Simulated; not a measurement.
# Ga2Rh2, r2SCAN with spin-orbit coupling: a self-consistent calculation at fixed positions

Program: an electronic-structure code (development build), plane waves with its own PAW datasets. The cell matches entry 1540930 of the Crystallography Open Database, at 0.991 times its volume per atom.

## Input

Lengths are in Å, energies in eV and positions fractional. Keys for the starting density, mixing and convergence are left out.

```yaml
crystal:
  lattice:
    - [2.994022, 2.994022, 0.0]
    - [0.0, 2.994022, 2.994022]
    - [2.994022, 0.0, 2.994022]
  atoms:
    - { symbol: Ga, position: [0.0, 0.0, 0.0] }
    - { symbol: Ga, position: [0.5, 0.5, 0.5] }
    - { symbol: Rh, position: [0.25, 0.25, 0.25], spin: 1, spin_axis: [0.70711, 0.0, 0.70711] }
    - { symbol: Rh, position: [0.75, 0.75, 0.75], spin: 1, spin_axis: [0.70711, 0.0, 0.70711] }
kpoints:
  mp_grid: { grid: [5, 5, 5], shift: [0.0, 0.0, 0.0] }
magnetization:
  noncollinear: true
  spin_orbit: true
scf:
  occupations: { method: methfessel_paxton, width: 0.0574 }
hamiltonian:
  pseudopotentials: { kind: paw_fr }
  xc: r2scan
basis:
  ecutwfc: 500
```

## Result

- Free energy: -20395.2988 eV per cell, -5098.8247 eV per atom (its zero depends on the PAW datasets)
- Energy extrapolated to zero smearing: -20395.2984 eV per cell
- Valence electrons: 60
- k-points at the start of the run: 27
- Spin: spinor wavefunctions
- Total spin moment of the cell: about (0.1, 0.0, 0.1) μB

Electrons near each atom are the smooth valence density's integral over a sphere (radii in Å: Ga 1.40, Rh 1.40). The spheres may overlap, only waves up to 11 Å⁻¹ are summed, and the values aren't ionic charges. The spin moments are the program's own, under a smooth weight round each atom that overlaps its neighbours', so an atom can show some of a neighbour's spin and they needn't add up to the total.

| Atom | Electrons | Spin moment (x, y, z), μB |
|---|---|---|
| Ga 1 | 12.46 | 0.00, 0.00, 0.00 |
| Ga 2 | 12.46 | 0.00, 0.00, 0.00 |
| Rh 3 | 16.60 | 0.03, 0.00, 0.03 |
| Rh 4 | 16.60 | 0.03, 0.00, 0.03 |

Long-wave Fourier components of the smooth valence density, as its integral over the cell times exp(-iG·r), in electrons:

| h k l | d, Å | Re | Im |
|---|---|---|---|
| 0 1 1 | 2.994 | -3.35 | 0.00 |
| 1 0 1 | 2.994 | -3.35 | 0.00 |
| 1 1 0 | 2.994 | -3.35 | 0.00 |
| 1 2 1 | 2.117 | 29.0 | 0.00 |
| 2 1 1 | 2.117 | 29.0 | 0.00 |
| 0 1 -1 | 2.117 | 29.0 | 0.00 |
| 1 0 -1 | 2.117 | 29.0 | 0.00 |
| 1 1 2 | 2.117 | 29.0 | 0.00 |
| 1 -1 0 | 2.117 | 29.0 | 0.00 |
| 0 0 2 | 1.729 | 1.95 | 0.00 |
| 0 2 0 | 1.729 | 1.95 | 0.00 |
| 2 0 0 | 1.729 | 1.95 | 0.00 |
| 2 2 2 | 1.729 | 1.95 | 0.00 |
| 0 2 2 | 1.497 | 18.3 | 0.00 |

This state isn't known to be the ground state.
